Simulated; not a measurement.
# KMgF3, a composed functional: a self-consistent calculation at fixed positions

Program: an electronic-structure code (development build), plane waves with its own PAW datasets. The cell is strained, with displaced atoms. It was generated, and needn't be a real material.

## Input

Lengths are in Å, energies in eV and positions fractional. Keys for the starting density, mixing and convergence are left out.

```yaml
crystal:
  lattice:
    - [3.979334, 0.000141, -0.003813]
    - [0.000141, 3.979954, -0.000517]
    - [-0.003813, -0.000517, 3.97178]
  atoms:
    - { symbol: K, position: [0.503632, 0.453132, 0.530447] }
    - { symbol: Mg, position: [0.99498, 0.94457, 0.967113] }
    - { symbol: F, position: [0.458793, 0.995879, 0.017265] }
    - { symbol: F, position: [0.97523, 0.461898, 0.990063] }
    - { symbol: F, position: [0.981873, 0.988234, 0.5096] }
kpoints:
  mp_grid: { grid: [3, 3, 3], shift: [0, 0, 0] }
magnetization:
  spin_polarized: false
scf:
  occupations: { method: fermi_dirac }
hamiltonian:
  pseudopotentials: { kind: paw }
  xc:
    exchange: pbe
    correlation: pbe
    exx: { coeff: 0.346, omega: 0.303 }
basis:
  ecutwfc: 420
```

## Result

The hybrid ran on the mesh above. Its free energy and density were then corrected to a 5×5×5 mesh, by adding the change that a PBE run showed between the two meshes.

- Free energy: -5895.4310 eV per cell, -1179.0862 eV per atom (its zero depends on the PAW datasets)
- Valence electrons: 40
- k-points at the start of the run: 14
- Spin: not polarised

Electrons near each atom are the smooth valence density's integral over a sphere (radii in Å: K 1.40, Mg 1.40, F 0.96). The spheres may overlap, only waves up to 11 Å⁻¹ are summed, and the values aren't ionic charges.

| Atom | Electrons |
|---|---|
| K 1 | 7.87 |
| Mg 2 | 10.13 |
| F 3 | 6.81 |
| F 4 | 6.81 |
| F 5 | 6.82 |

Long-wave Fourier components of the smooth valence density, as its integral over the cell times exp(-iG·r), in electrons:

| h k l | d, Å | Re | Im |
|---|---|---|---|
| 0 1 0 | 3.980 | 7.80 | 0.00 |
| 1 0 0 | 3.979 | 7.94 | 0.45 |
| 0 0 1 | 3.972 | 7.75 | 2.90 |
| 1 1 0 | 2.814 | 6.14 | 1.24 |
| 1 -1 0 | 2.814 | 5.85 | -4.24 |
| 1 0 -1 | 2.814 | 6.51 | -2.82 |
| 0 1 -1 | 2.812 | 5.73 | 2.23 |
| 0 1 1 | 2.811 | 5.42 | 2.03 |
| 1 0 1 | 2.808 | 5.89 | 0.69 |
| 1 1 -1 | 2.298 | -10.3 | -5.04 |
| 1 -1 -1 | 2.297 | -11.8 | -4.06 |
| 1 -1 1 | 2.295 | -10.9 | 0.72 |
| 1 1 1 | 2.295 | -11.8 | -0.27 |
| 0 2 0 | 1.990 | 18.4 | 7.97 |

This state isn't known to be the ground state.
